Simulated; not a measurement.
# Ge2BLi3Ca, r2SCAN: a self-consistent calculation at fixed positions

Program: an electronic-structure code (development build), plane waves with its own PAW datasets. The cell is a crystal's, with a point defect. It was generated, and needn't be a real material.

## Input

Lengths are in Å, energies in eV and positions fractional. Keys for the starting density, mixing and convergence are left out.

```yaml
crystal:
  lattice:
    - [4.78039, -0.048777, 0.007118]
    - [-2.432437, 4.231331, 0.015561]
    - [-2.39453, 1.45693, 6.578162]
  atoms:
    - { symbol: Ge, position: [0.332468, 0.584086, 0.197697] }
    - { symbol: Ge, position: [0.229859, 0.730583, 0.766408] }
    - { symbol: B, position: [0.179036, 0.926036, 0.376279] }
    - { symbol: Li, position: [0.830409, 0.172893, 0.510119] }
    - { symbol: Li, position: [0.637276, 0.290617, 0.10077] }
    - { symbol: Ca, position: [0.919618, 0.970155, 0.961939] }
    - { symbol: Li, position: [0.5706, 0.475752, 0.657848] }
kpoints:
  mp_grid: { grid: [5, 5, 3], shift: [0.0, 0.0, 0.0] }
magnetization:
  spin_polarized: false
scf:
  occupations: { method: fermi_dirac, width: 0.0211 }
  lower_state_search: "off"
hamiltonian:
  pseudopotentials: { kind: paw }
  xc: r2scan
basis:
  ecutwfc: 500
```

## Result

- Free energy: -11198.1456 eV per cell, -1599.7351 eV per atom (its zero depends on the PAW datasets)
- Energy extrapolated to zero smearing: -11198.1447 eV per cell
- Valence electrons: 50
- k-points at the start of the run: 38
- Spin: not polarised

Electrons near each atom are the smooth valence density's integral over a sphere (radii in Å: Ge 1.40, B 1.15, Li 1.40, Ca 1.40). The spheres may overlap, only waves up to 11 Å⁻¹ are summed, and the values aren't ionic charges.

| Atom | Electrons |
|---|---|
| Ge 1 | 12.74 |
| Ge 2 | 12.85 |
| B 3 | 2.13 |
| Li 4 | 2.45 |
| Li 5 | 2.60 |
| Ca 6 | 8.53 |
| Li 7 | 2.59 |

Long-wave Fourier components of the smooth valence density, as its integral over the cell times exp(-iG·r), in electrons:

| h k l | d, Å | Re | Im |
|---|---|---|---|
| 0 0 1 | 6.575 | 10.0 | 1.68 |
| 0 1 0 | 4.106 | -4.23 | 14.9 |
| 1 -1 -1 | 4.102 | -4.24 | 12.0 |
| 1 0 0 | 4.039 | 0.46 | -14.9 |
| 0 1 1 | 3.882 | -4.39 | 10.6 |
| 1 -1 0 | 3.856 | -5.38 | 10.0 |
| 1 0 -1 | 3.792 | 2.43 | -7.49 |
| 0 0 2 | 3.288 | -11.2 | -3.71 |
| 1 -1 -2 | 3.197 | 8.44 | -5.03 |
| 0 1 -1 | 3.186 | 7.24 | -2.57 |
| 1 0 1 | 3.173 | 2.34 | 4.89 |
| 0 1 2 | 2.891 | 11.7 | -3.79 |
| 1 -1 1 | 2.870 | 10.9 | -2.86 |
| 1 0 -2 | 2.839 | 8.87 | 11.2 |

This state isn't known to be the ground state.
